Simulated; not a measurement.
# Mg2V4C8, r2SCAN: a self-consistent calculation at fixed positions

Program: an electronic-structure code (development build), plane waves with its own PAW datasets. The cell is a known structure type with other elements put in, at an estimated volume. It was generated, and needn't be a real material.

## Input

Lengths are in Å, energies in eV and positions fractional. Keys for the starting density, mixing and convergence are left out.

```yaml
crystal:
  lattice:
    - [0.0, 4.265735, 4.265735]
    - [4.265735, 0.0, 4.265735]
    - [4.265735, 4.265735, 0.0]
  atoms:
    - { symbol: Mg, position: [0.0, 0.0, 0.0] }
    - { symbol: Mg, position: [0.25, 0.25, 0.25] }
    - { symbol: V, position: [0.625, 0.625, 0.625] }
    - { symbol: V, position: [0.125, 0.625, 0.625] }
    - { symbol: V, position: [0.625, 0.625, 0.125] }
    - { symbol: V, position: [0.625, 0.125, 0.625] }
    - { symbol: C, position: [0.386, 0.386, 0.386] }
    - { symbol: C, position: [0.408, 0.864, 0.864] }
    - { symbol: C, position: [0.386, 0.386, 0.842] }
    - { symbol: C, position: [0.864, 0.408, 0.864] }
    - { symbol: C, position: [0.842, 0.386, 0.386] }
    - { symbol: C, position: [0.864, 0.864, 0.864] }
    - { symbol: C, position: [0.386, 0.842, 0.386] }
    - { symbol: C, position: [0.864, 0.864, 0.408] }
kpoints:
  mp_grid: { grid: [4, 4, 4], shift: [0.0, 0.0, 0.0] }
magnetization:
  spin_polarized: false
scf:
  occupations: { method: cold, width: 0.0629 }
  lower_state_search: "off"
hamiltonian:
  pseudopotentials: { kind: paw }
  xc: r2scan
basis:
  ecutwfc: 500
```

## Result

- Free energy: -17521.3042 eV per cell, -1251.5217 eV per atom (its zero depends on the PAW datasets)
- Energy extrapolated to zero smearing: -17521.3042 eV per cell
- Valence electrons: 104
- k-points at the start of the run: 8
- Spin: not polarised

Electrons near each atom are the smooth valence density's integral over a sphere (radii in Å: Mg 1.40, V 1.40, C 1.06). The spheres may overlap, only waves up to 11 Å⁻¹ are summed, and the values aren't ionic charges.

| Atom | Electrons |
|---|---|
| Mg 1 | 9.85 |
| Mg 2 | 9.85 |
| V 3 | 13.03 |
| V 4 | 13.03 |
| V 5 | 13.03 |
| V 6 | 13.03 |
| C 7 | 3.76 |
| C 8 | 3.76 |
| C 9 | 3.76 |
| C 10 | 3.76 |
| C 11 | 3.76 |
| C 12 | 3.76 |
| C 13 | 3.76 |
| C 14 | 3.76 |

Long-wave Fourier components of the smooth valence density, as its integral over the cell times exp(-iG·r), in electrons:

| h k l | d, Å | Re | Im |
|---|---|---|---|
| 0 0 1 | 4.926 | -8.56 | 8.56 |
| 0 1 0 | 4.926 | -8.56 | 8.56 |
| 1 0 0 | 4.926 | -8.56 | 8.56 |
| 1 1 1 | 4.926 | -8.56 | -8.56 |
| 0 1 -1 | 3.016 | 14.7 | 0.00 |
| 1 0 -1 | 3.016 | 14.7 | 0.00 |
| 1 1 2 | 3.016 | 14.7 | 0.00 |
| 1 2 1 | 3.016 | 14.7 | 0.00 |
| 1 -1 0 | 3.016 | 14.7 | 0.00 |
| 2 1 1 | 3.016 | 14.7 | 0.00 |
| 1 1 -1 | 2.572 | 16.6 | -16.6 |
| 1 2 0 | 2.572 | 16.6 | 16.6 |
| 2 1 0 | 2.572 | 16.6 | 16.6 |
| 2 2 1 | 2.572 | 16.6 | -16.6 |

This state isn't known to be the ground state.
